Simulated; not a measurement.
# Ni4Sn2Ta2CeAs2Cr2F, PBE: a self-consistent calculation at fixed positions

Program: an electronic-structure code (development build), plane waves with its own PAW datasets. The cell is a stack of two films. It was generated, and needn't be a real material.

## Input

Lengths are in Å, energies in eV and positions fractional. Keys for the starting density, mixing and convergence are left out.

```yaml
crystal:
  lattice:
    - [6.002236, -0.039525, -0.095513]
    - [-0.028922, 4.341423, 0.130593]
    - [-0.144486, 0.269983, 8.958546]
  atoms:
    - { symbol: Ni, position: [0.153677, 0.205402, 0.135678] }
    - { symbol: Ni, position: [0.652128, 0.70221, 0.400454] }
    - { symbol: Ni, position: [0.650314, 0.199898, 0.133264] }
    - { symbol: Ni, position: [0.160243, 0.69822, 0.395401] }
    - { symbol: Sn, position: [0.895666, 0.697632, 0.129089] }
    - { symbol: Sn, position: [0.393688, 0.198056, 0.397339] }
    - { symbol: Ta, position: [0.399163, 0.703123, 0.134409] }
    - { symbol: Ta, position: [0.890901, 0.217794, 0.395349] }
    - { symbol: Ce, position: [0.860023, 0.601312, 0.649449] }
    - { symbol: As, position: [0.08154, 0.099876, 0.869825] }
    - { symbol: As, position: [0.63154, 0.0958, 0.865065] }
    - { symbol: Cr, position: [0.365669, 0.597592, 0.863732] }
    - { symbol: Cr, position: [0.359937, 0.104902, 0.646601] }
    - { symbol: F, position: [0.348543, 0.613951, 0.657495] }
kpoints:
  mp_grid: { grid: [3, 4, 2], shift: [0.0, 0.5, 0.0] }
magnetization:
  spin_polarized: false
scf:
  occupations: { method: fermi_dirac }
  lower_state_search: "off"
hamiltonian:
  pseudopotentials: { kind: paw }
  xc: pbe
basis:
  ecutwfc: 420
```

## Result

- Free energy: -79120.7152 eV per cell, -5651.4797 eV per atom (its zero depends on the PAW datasets)
- Energy extrapolated to zero smearing: -79120.4066 eV per cell
- Valence electrons: 203
- k-points at the start of the run: 12
- Spin: not polarised

Electrons near each atom are the smooth valence density's integral over a sphere (radii in Å: Ni 1.38, Sn 1.40, Ta 1.40, Ce 1.40, As 1.40, Cr 1.40, F 0.96). The spheres may overlap, only waves up to 11 Å⁻¹ are summed, and the values aren't ionic charges.

| Atom | Electrons |
|---|---|
| Ni 1 | 17.78 |
| Ni 2 | 17.87 |
| Ni 3 | 17.80 |
| Ni 4 | 17.73 |
| Sn 5 | 12.40 |
| Sn 6 | 12.71 |
| Ta 7 | 11.21 |
| Ta 8 | 11.16 |
| Ce 9 | 9.45 |
| As 10 | 14.08 |
| As 11 | 14.13 |
| Cr 12 | 13.69 |
| Cr 13 | 13.48 |
| F 14 | 6.76 |

Long-wave Fourier components of the smooth valence density, as its integral over the cell times exp(-iG·r), in electrons:

| h k l | d, Å | Re | Im |
|---|---|---|---|
| 0 0 1 | 8.943 | 2.06 | -24.4 |
| 1 0 0 | 6.000 | -12.8 | -14.3 |
| 1 0 -1 | 5.056 | -7.81 | 11.0 |
| 1 0 1 | 4.911 | 12.4 | -6.59 |
| 0 0 2 | 4.471 | -2.68 | 10.2 |
| 0 1 0 | 4.335 | 7.74 | -6.48 |
| 0 1 1 | 3.996 | 14.9 | -15.3 |
| 0 1 -1 | 3.812 | 11.0 | -28.1 |
| 1 0 -2 | 3.641 | 2.45 | 5.25 |
| 1 -1 0 | 3.534 | -0.33 | 1.43 |
| 1 0 2 | 3.533 | 1.81 | 2.69 |
| 1 1 0 | 3.494 | -0.68 | 1.84 |
| 1 -1 -1 | 3.365 | 6.02 | 14.5 |
| 1 1 1 | 3.288 | 14.2 | 8.50 |

This state isn't known to be the ground state.
